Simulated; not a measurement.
# Na4Au2As2, r2SCAN: a self-consistent calculation at fixed positions

Program: an electronic-structure code (development build), plane waves with its own PAW datasets. The cell is a known structure type with other elements put in, then strained and with its atoms displaced. It was generated, and needn't be a real material.

## Input

Lengths are in Å, energies in eV and positions fractional. Keys for the starting density, mixing and convergence are left out.

```yaml
crystal:
  lattice:
    - [4.051492, 3.486621, 0.043691]
    - [4.199414, -3.663284, 0.039411]
    - [-0.052849, -0.00325, -5.570083]
  atoms:
    - { symbol: Na, position: [0.683628, 0.967301, 0.727444] }
    - { symbol: Na, position: [0.332771, 0.092227, 0.198544] }
    - { symbol: Na, position: [0.935956, 0.684703, 0.267383] }
    - { symbol: Na, position: [0.011868, 0.267751, 0.764738] }
    - { symbol: Au, position: [0.510357, 0.514742, 0.020528] }
    - { symbol: Au, position: [0.500088, 0.514786, 0.519895] }
    - { symbol: As, position: [0.222093, 0.810437, 0.760767] }
    - { symbol: As, position: [0.78399, 0.165684, 0.26897] }
kpoints:
  mp_grid: { grid: [4, 3, 3], shift: [0.0, 0.5, 0.0] }
magnetization:
  spin_polarized: false
scf:
  occupations: { method: fermi_dirac, width: 0.0988 }
  lower_state_search: "off"
hamiltonian:
  pseudopotentials: { kind: paw }
  xc: r2scan
basis:
  ecutwfc: 500
```

## Result

- Free energy: -42014.0906 eV per cell, -5251.7613 eV per atom (its zero depends on the PAW datasets)
- Energy extrapolated to zero smearing: -42014.0856 eV per cell
- Valence electrons: 104
- k-points at the start of the run: 19
- Spin: not polarised

Electrons near each atom are the smooth valence density's integral over a sphere (radii in Å: Na 1.40, Au 1.40, As 1.40). The spheres may overlap, only waves up to 11 Å⁻¹ are summed, and the values aren't ionic charges.

| Atom | Electrons |
|---|---|
| Na 1 | 8.39 |
| Na 2 | 8.44 |
| Na 3 | 8.33 |
| Na 4 | 8.35 |
| Au 5 | 17.94 |
| Au 6 | 17.95 |
| As 7 | 14.24 |
| As 8 | 14.17 |

Long-wave Fourier components of the smooth valence density, as the integral over the cell of the density times exp(-iG·r), in electrons:

| h k l | d, Å | Re | Im |
|---|---|---|---|
| 0 0 1 | 5.569 | 0.58 | 0.30 |
| 0 1 0 | 5.516 | -10.5 | 0.53 |
| 1 0 0 | 5.290 | -19.1 | 3.86 |
| 1 1 0 | 4.122 | 34.3 | -1.90 |
| 0 1 -1 | 3.942 | 13.2 | -2.80 |
| 0 1 1 | 3.896 | -11.6 | 0.92 |
| 1 0 -1 | 3.863 | -14.7 | -5.26 |
| 1 0 1 | 3.809 | 12.7 | -3.81 |
| 1 -1 0 | 3.572 | 7.47 | 3.12 |
| 1 1 -1 | 3.345 | -9.93 | -10.2 |
| 1 1 1 | 3.283 | 6.74 | 1.61 |
| 1 -1 -1 | 3.010 | 14.4 | -0.48 |
| 1 -1 1 | 3.005 | -13.1 | -6.84 |
| 0 0 2 | 2.785 | -21.5 | -5.07 |

This state isn't known to be the ground state.
